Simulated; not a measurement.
# Te, PBE: a self-consistent calculation at fixed positions

Program: an electronic-structure code (development build), plane waves with its own PAW datasets. The system is an isolated atom, molecule or cluster in a periodic box.

## Input

Lengths are in Å, energies in eV and positions fractional. Keys for the starting density, mixing and convergence are left out.

```yaml
crystal:
  lattice:
    - [10.395594, 0.0, 0.0]
    - [0.0, 10.594398, 0.0]
    - [0.0, 0.0, 9.271369]
  atoms:
    - { symbol: Te, position: [0.965634, 0.002584, 0.353027] }
kpoints:
  mp_grid: { grid: [1, 1, 1], shift: [0.0, 0.0, 0.0] }
magnetization:
  spin_polarized: false
scf:
  occupations: { method: methfessel_paxton, width: 0.0663 }
  lower_state_search: "off"
hamiltonian:
  pseudopotentials: { kind: paw }
  xc: pbe
basis:
  ecutwfc: 420
```

## Result

- Free energy: -6976.8734 eV per cell, -6976.8734 eV per atom (its zero depends on the PAW datasets)
- Energy extrapolated to zero smearing: -6976.8611 eV per cell
- Valence electrons: 16
- k-points at the start of the run: 1
- Spin: not polarised

Electrons near each atom are the smooth valence density's integral over a sphere (radii in Å: Te 1.40). The spheres may overlap, only waves up to 11 Å⁻¹ are summed, and the values aren't ionic charges.

| Atom | Electrons |
|---|---|
| Te 1 | 13.81 |

Long-wave Fourier components of the smooth valence density, as its integral over the cell times exp(-iG·r), in electrons:

| h k l | d, Å | Re | Im |
|---|---|---|---|
| 0 1 0 | 10.594 | 15.2 | -0.25 |
| 1 0 0 | 10.396 | 14.8 | 3.24 |
| 0 0 1 | 9.271 | -8.99 | -11.9 |
| 1 1 0 | 7.420 | 14.1 | 2.85 |
| 1 -1 0 | 7.420 | 14.0 | 3.31 |
| 0 1 1 | 6.977 | -8.73 | -11.2 |
| 0 1 -1 | 6.977 | -8.36 | 11.4 |
| 1 0 1 | 6.919 | -5.91 | -12.9 |
| 1 0 -1 | 6.919 | -10.7 | 9.19 |
| 1 1 1 | 5.793 | -5.83 | -12.1 |
| 1 1 -1 | 5.793 | -10.1 | 8.92 |
| 1 -1 1 | 5.793 | -5.43 | -12.3 |
| 1 -1 -1 | 5.793 | -10.4 | 8.59 |
| 0 2 0 | 5.297 | 13.1 | -0.42 |

This state isn't known to be the ground state.
